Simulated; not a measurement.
# Na4Br4, a composed functional: a self-consistent calculation at fixed positions

Program: an electronic-structure code (development build), plane waves with its own PAW datasets. The cell is a known structure type with other elements put in, at an estimated volume. It was generated, and needn't be a real material.

## Input

Lengths are in Å, energies in eV and positions fractional. Keys for the starting density, mixing and convergence are left out.

```yaml
crystal:
  lattice:
    - [7.282391, 0.0, 0.0]
    - [0.0, 4.228902, 0.0]
    - [0.0, 0.0, 7.508115]
  atoms:
    - { symbol: Na, position: [0.08454, 0.74738, 0.98765] }
    - { symbol: Na, position: [0.58454, 0.25262, 0.98765] }
    - { symbol: Na, position: [0.91546, 0.25262, 0.48765] }
    - { symbol: Na, position: [0.41546, 0.74738, 0.48765] }
    - { symbol: Br, position: [0.24904, 0.24785, 0.73788] }
    - { symbol: Br, position: [0.74904, 0.75215, 0.73788] }
    - { symbol: Br, position: [0.75096, 0.75215, 0.23788] }
    - { symbol: Br, position: [0.25096, 0.24785, 0.23788] }
kpoints:
  mp_grid: { grid: [2, 3, 1], shift: [0, 0, 0] }
magnetization:
  spin_polarized: false
scf:
  occupations: { method: fermi_dirac }
hamiltonian:
  pseudopotentials: { kind: paw }
  xc:
    exchange: pbe
    correlation: pbe
    exx: { coeff: 0.342, omega: 0.228 }
basis:
  ecutwfc: 420
```

## Result

The hybrid ran on the mesh above. Its free energy and density were then corrected to a 3×4×3 mesh, by adding the change that a PBE run showed between the two meshes.

- Free energy: -17102.5106 eV per cell, -2137.8138 eV per atom (its zero depends on the PAW datasets)
- Valence electrons: 64
- k-points at the start of the run: 4
- Spin: not polarised

Electrons near each atom are the smooth valence density's integral over a sphere (radii in Å: Na 1.40, Br 1.40). The spheres may overlap, only waves up to 11 Å⁻¹ are summed, and the values aren't ionic charges.

| Atom | Electrons |
|---|---|
| Na 1 | 8.16 |
| Na 2 | 8.16 |
| Na 3 | 8.16 |
| Na 4 | 8.16 |
| Br 5 | 6.13 |
| Br 6 | 6.13 |
| Br 7 | 6.13 |
| Br 8 | 6.13 |

Long-wave Fourier components of the smooth valence density, as the integral over the cell of the density times exp(-iG·r), in electrons:

| h k l | d, Å | Re | Im |
|---|---|---|---|
| 0 1 0 | 4.229 | -0.24 | 0.00 |
| 0 0 2 | 3.754 | 12.1 | 1.94 |
| 1 1 0 | 3.657 | -1.45 | 0.00 |
| 1 -1 0 | 3.657 | 1.45 | 0.00 |
| 2 0 0 | 3.641 | -1.94 | 0.00 |
| 1 1 1 | 3.288 | -1.76 | 23.7 |
| 1 1 -1 | 3.288 | 1.76 | 23.7 |
| 1 -1 1 | 3.288 | 1.76 | -23.7 |
| 1 -1 -1 | 3.288 | -1.76 | -23.7 |
| 2 0 1 | 3.276 | 2.03 | -24.0 |
| 2 0 -1 | 3.276 | -2.03 | -24.0 |
| 0 1 2 | 2.808 | -0.55 | -0.09 |
| 0 1 -2 | 2.808 | -0.55 | 0.09 |
| 2 1 0 | 2.759 | -0.34 | 0.00 |

This state isn't known to be the ground state.
